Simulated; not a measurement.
# Lu2, PBE with spin-orbit coupling: a self-consistent calculation at fixed positions

Program: an electronic-structure code (development build), plane waves with its own PAW datasets. The cell is a known structure type with other elements put in, at an estimated volume. It was generated, and needn't be a real material.

## Input

Lengths are in Å, energies in eV and positions fractional. Keys for the starting density, mixing and convergence are left out.

```yaml
crystal:
  lattice:
    - [1.614118, 2.795732, 0.0]
    - [-1.614118, 2.795732, 0.0]
    - [0.0, 0.0, 5.186004]
  atoms:
    - { symbol: Lu, position: [0.3333, 0.3334, 0.25] }
    - { symbol: Lu, position: [0.6666, 0.6667, 0.75] }
kpoints:
  mp_grid: { grid: [6, 6, 4], shift: [0.0, 0.0, 0.5] }
magnetization:
  noncollinear: true
  spin_orbit: true
scf:
  occupations: { method: fermi_dirac, width: 0.0566 }
hamiltonian:
  pseudopotentials: { kind: paw_fr }
  xc: pbe
basis:
  ecutwfc: 420
```

## Result

- Free energy: -29498.7580 eV per cell, -14749.3790 eV per atom (its zero depends on the PAW datasets)
- Energy extrapolated to zero smearing: -29498.7431 eV per cell
- Valence electrons: 50
- k-points at the start of the run: 26
- Spin: spinor wavefunctions, with every site's spin moment under 0.01 μB

Electrons near each atom are the smooth valence density's integral over a sphere (radii in Å: Lu 1.40). The spheres may overlap, only waves up to 11 Å⁻¹ are summed, and the values aren't ionic charges.

| Atom | Electrons |
|---|---|
| Lu 1 | 23.12 |
| Lu 2 | 23.12 |

Long-wave Fourier components of the smooth valence density, as its integral over the cell times exp(-iG·r), in electrons:

| h k l | d, Å | Re | Im |
|---|---|---|---|
| 0 1 0 | 2.796 | -16.4 | 0.01 |
| 1 0 0 | 2.796 | -16.4 | -0.01 |
| 1 1 0 | 2.796 | -16.4 | 0.00 |
| 0 0 2 | 2.593 | -31.2 | 0.00 |
| 0 1 1 | 2.461 | -26.0 | 0.01 |
| 0 1 -1 | 2.461 | 26.0 | -0.01 |
| 1 0 1 | 2.461 | -26.0 | -0.01 |
| 1 0 -1 | 2.461 | 26.0 | 0.01 |
| 1 1 1 | 2.461 | 26.0 | 0.00 |
| 1 1 -1 | 2.461 | -26.0 | 0.00 |
| 0 1 2 | 1.901 | 12.0 | 0.00 |
| 0 1 -2 | 1.901 | 12.0 | 0.00 |
| 1 0 2 | 1.901 | 12.0 | 0.00 |
| 1 0 -2 | 1.901 | 12.0 | 0.00 |

This state isn't known to be the ground state.
